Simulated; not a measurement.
# Pt2S4PbFe, a composed functional: a self-consistent calculation at fixed positions

Program: an electronic-structure code (development build), plane waves with its own PAW datasets. The cell is a known structure type with other elements put in, then strained and with its atoms displaced. It was generated, and needn't be a real material.

## Input

Lengths are in Å, energies in eV and positions fractional. Keys for the starting density, mixing and convergence are left out.

```yaml
crystal:
  lattice:
    - [5.559184, 0.016877, 0.045131]
    - [0.016877, 5.500603, 0.248634]
    - [0.045131, 0.248634, 5.457295]
  atoms:
    - { symbol: Pt, position: [0.016831, 0.468283, 0.481645] }
    - { symbol: Pt, position: [0.492296, 0.023725, 0.499618] }
    - { symbol: S, position: [0.28723, 0.246785, 0.238847] }
    - { symbol: S, position: [0.251639, 0.719168, 0.736885] }
    - { symbol: S, position: [0.766596, 0.751245, 0.26152] }
    - { symbol: S, position: [0.716224, 0.248657, 0.725937] }
    - { symbol: Pb, position: [0.009007, 0.016579, 0.99448] }
    - { symbol: Fe, position: [0.508526, 0.457804, 0.993965] }
kpoints:
  mp_grid: { grid: [2, 2, 2], shift: [0, 0, 0] }
magnetization:
  spin_polarized: false
scf:
  occupations: { method: fermi_dirac }
hamiltonian:
  pseudopotentials: { kind: paw }
  xc:
    exchange: pbe
    correlation: pbe
    exx: [{ coeff: 0.264, omega: 0.609 }, { coeff: 0.033 }]
basis:
  ecutwfc: 420
```

## Result

The hybrid ran on the mesh above. Its free energy and density were then corrected to a 3×4×4 mesh, by adding the change that a PBE run showed between the two meshes.

- Free energy: -45046.5095 eV per cell, -5630.8137 eV per atom (its zero depends on the PAW datasets)
- Valence electrons: 90
- k-points at the start of the run: 8
- Spin: not polarised

Electrons near each atom are the smooth valence density's integral over a sphere (radii in Å: Pt 1.40, S 1.32, Pb 1.40, Fe 1.40). The spheres may overlap, only waves up to 11 Å⁻¹ are summed, and the values aren't ionic charges.

| Atom | Electrons |
|---|---|
| Pt 1 | 17.07 |
| Pt 2 | 17.30 |
| S 3 | 5.90 |
| S 4 | 5.39 |
| S 5 | 5.46 |
| S 6 | 5.68 |
| Pb 7 | 12.22 |
| Fe 8 | 15.75 |

Long-wave Fourier components of the smooth valence density, as its integral over the cell times exp(-iG·r), in electrons:

| h k l | d, Å | Re | Im |
|---|---|---|---|
| 1 0 0 | 5.559 | -4.72 | -2.28 |
| 0 1 0 | 5.484 | -3.22 | -10.3 |
| 0 0 1 | 5.440 | -6.17 | -0.89 |
| 0 1 1 | 4.050 | -3.31 | 0.43 |
| 1 0 1 | 3.919 | -3.32 | -0.65 |
| 1 1 0 | 3.913 | -4.58 | 4.09 |
| 1 -1 0 | 3.894 | -3.90 | -3.53 |
| 1 0 -1 | 3.857 | -3.59 | 3.39 |
| 0 1 -1 | 3.698 | -3.37 | -0.62 |
| 1 1 1 | 3.298 | 41.9 | 14.9 |
| 1 -1 -1 | 3.249 | 42.9 | 4.87 |
| 1 -1 1 | 3.090 | 40.4 | -13.0 |
| 1 1 -1 | 3.068 | 40.5 | -11.4 |
| 2 0 0 | 2.779 | 29.1 | -2.35 |

This state isn't known to be the ground state.
